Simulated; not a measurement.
# Mg2Cl4, a composed functional: a self-consistent calculation at fixed positions

Program: an electronic-structure code (development build), plane waves with its own PAW datasets. The cell is strained, with displaced atoms. It was generated, and needn't be a real material.

## Input

Lengths are in Å, energies in eV and positions fractional. Keys for the starting density, mixing and convergence are left out.

```yaml
crystal:
  lattice:
    - [5.929442, 3.062203, 0.151912]
    - [-1.96041, 3.034367, -0.006861]
    - [0.121398, -1.965735, 5.667198]
  atoms:
    - { symbol: Mg, position: [0.014856, 0.070533, 0.997775] }
    - { symbol: Mg, position: [0.51229, 0.555436, 0.000114] }
    - { symbol: Cl, position: [0.080017, 0.383727, 0.718589] }
    - { symbol: Cl, position: [0.592748, 0.944067, 0.734209] }
    - { symbol: Cl, position: [0.373666, 0.020157, 0.274569] }
    - { symbol: Cl, position: [0.841045, 0.623853, 0.212196] }
kpoints:
  mp_grid: { grid: [2, 4, 2], shift: [0, 0, 0] }
magnetization:
  spin_polarized: false
scf:
  occupations: { method: fermi_dirac }
hamiltonian:
  pseudopotentials: { kind: paw }
  xc: { exchange: pbe, correlation: pbe, exx: { coeff: 0.187 } }
basis:
  ecutwfc: 420
```

## Result

The hybrid ran on the mesh above. Its free energy and density were then corrected to a 3×5×3 mesh, by adding the change that a PBE run showed between the two meshes.

- Free energy: -8179.2929 eV per cell, -1363.2155 eV per atom (its zero depends on the PAW datasets)
- Valence electrons: 48
- k-points at the start of the run: 12
- Spin: not polarised

Electrons near each atom are the smooth valence density's integral over a sphere (radii in Å: Mg 1.40, Cl 1.28). The spheres may overlap, only waves up to 11 Å⁻¹ are summed, and the values aren't ionic charges.

| Atom | Electrons |
|---|---|
| Mg 1 | 8.85 |
| Mg 2 | 9.04 |
| Cl 3 | 6.25 |
| Cl 4 | 6.27 |
| Cl 5 | 6.25 |
| Cl 6 | 6.30 |

Long-wave Fourier components of the smooth valence density, as its integral over the cell times exp(-iG·r), in electrons:

| h k l | d, Å | Re | Im |
|---|---|---|---|
| 1 0 0 | 6.573 | -0.79 | 1.08 |
| 0 0 1 | 5.684 | 16.0 | 0.28 |
| 1 0 -1 | 4.647 | 0.55 | 0.56 |
| 1 0 1 | 4.020 | 0.83 | 2.70 |
| 0 1 -1 | 3.429 | -5.12 | 0.83 |
| 0 1 0 | 3.428 | 1.70 | 0.48 |
| 2 0 0 | 3.287 | 16.3 | -1.90 |
| 1 -1 0 | 3.223 | 8.44 | 4.31 |
| 1 -1 1 | 3.101 | 1.53 | 1.16 |
| 2 0 -1 | 3.044 | 0.02 | -6.25 |
| 1 1 -1 | 2.982 | 15.8 | -5.68 |
| 1 1 0 | 2.884 | -0.03 | -9.28 |
| 0 0 2 | 2.842 | 1.57 | -2.19 |
| 1 0 -2 | 2.759 | -1.00 | 1.18 |

This state isn't known to be the ground state.
